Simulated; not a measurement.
# Sr2Hg4Ir4, a composed functional +U: a self-consistent calculation at fixed positions

Program: an electronic-structure code (development build), plane waves with its own PAW datasets. The cell is a known structure type with other elements put in, at an estimated volume. It was generated, and needn't be a real material.

## Input

Lengths are in Å, energies in eV and positions fractional. Keys for the starting density, mixing and convergence are left out.

```yaml
crystal:
  lattice:
    - [0.0, 5.39635, 3.458507]
    - [0.0, -5.39635, 3.458507]
    - [6.153239, 0.0, -3.458507]
  atoms:
    - { symbol: Sr, position: [0.0, 0.0, 0.0] }
    - { symbol: Sr, position: [0.75, 0.25, 0.5] }
    - { symbol: Hg, position: [0.323, 0.677, 0.0] }
    - { symbol: Hg, position: [0.677, 0.323, 0.0] }
    - { symbol: Hg, position: [0.427, 0.573, 0.5] }
    - { symbol: Hg, position: [0.073, 0.927, 0.5] }
    - { symbol: Ir, position: [0.3698, 0.3698, 0.7396] }
    - { symbol: Ir, position: [0.6302, 0.6302, 0.2604] }
    - { symbol: Ir, position: [0.3802, 0.8802, 0.7604] }
    - { symbol: Ir, position: [0.1198, 0.6198, 0.2396] }
kpoints:
  mp_grid: { grid: [4, 4, 3], shift: [0.0, 0.0, 0.5] }
magnetization:
  spin_polarized: false
scf:
  occupations: { method: methfessel_paxton, width: 0.0466 }
  lower_state_search: "off"
hamiltonian:
  pseudopotentials: { kind: paw }
  xc: { exchange: { slater: 0.51, rpbe: 0.49 }, correlation: pbesol }
  hubbard:
    projectors: all-electron-ortho-atomic
    sites: [{ species: Ir, l: d, u_eff: 1.64 }]
basis:
  ecutwfc: 420
```

## Result

- Free energy: -108602.7653 eV per cell, -10860.2765 eV per atom (its zero depends on the PAW datasets)
- Energy extrapolated to zero smearing: -108602.7654 eV per cell
- Valence electrons: 168
- k-points at the start of the run: 17
- Spin: not polarised

Electrons near each atom are the smooth valence density's integral over a sphere (radii in Å: Sr 1.40, Hg 1.40, Ir 1.40). The spheres may overlap, only waves up to 11 Å⁻¹ are summed, and the values aren't ionic charges.

| Atom | Electrons |
|---|---|
| Sr 1 | 7.94 |
| Sr 2 | 7.94 |
| Hg 3 | 19.20 |
| Hg 4 | 19.20 |
| Hg 5 | 19.20 |
| Hg 6 | 19.20 |
| Ir 7 | 16.30 |
| Ir 8 | 16.30 |
| Ir 9 | 16.30 |
| Ir 10 | 16.30 |

Eigenvalues of the Hubbard occupation matrices (for one spin):

- Ir 7 5d: 0.79 0.84 0.88 0.90 0.91
- Ir 8 5d: 0.79 0.84 0.88 0.90 0.91
- Ir 9 5d: 0.79 0.84 0.88 0.90 0.91
- Ir 10 5d: 0.79 0.84 0.88 0.90 0.91

Long-wave Fourier components of the smooth valence density, as its integral over the cell times exp(-iG·r), in electrons:

| h k l | d, Å | Re | Im |
|---|---|---|---|
| 0 1 0 | 5.264 | -27.1 | 27.1 |
| 0 1 -1 | 5.264 | -27.1 | -27.1 |
| 1 0 0 | 5.264 | -27.1 | -27.1 |
| 1 0 -1 | 5.264 | -27.1 | 27.1 |
| 1 -1 1 | 4.057 | -28.1 | 0.00 |
| 1 -1 -1 | 4.057 | -28.1 | 0.00 |
| 0 1 1 | 3.354 | 10.4 | 10.4 |
| 0 1 -2 | 3.354 | 10.4 | -10.4 |
| 1 0 1 | 3.354 | 10.4 | -10.4 |
| 1 0 -2 | 3.354 | 10.4 | 10.4 |
| 1 -2 0 | 3.090 | 15.7 | -15.7 |
| 1 -2 1 | 3.090 | 15.7 | 15.7 |
| 2 -1 0 | 3.090 | 15.7 | -15.7 |
| 2 -1 -1 | 3.090 | 15.7 | 15.7 |

This state isn't known to be the ground state.
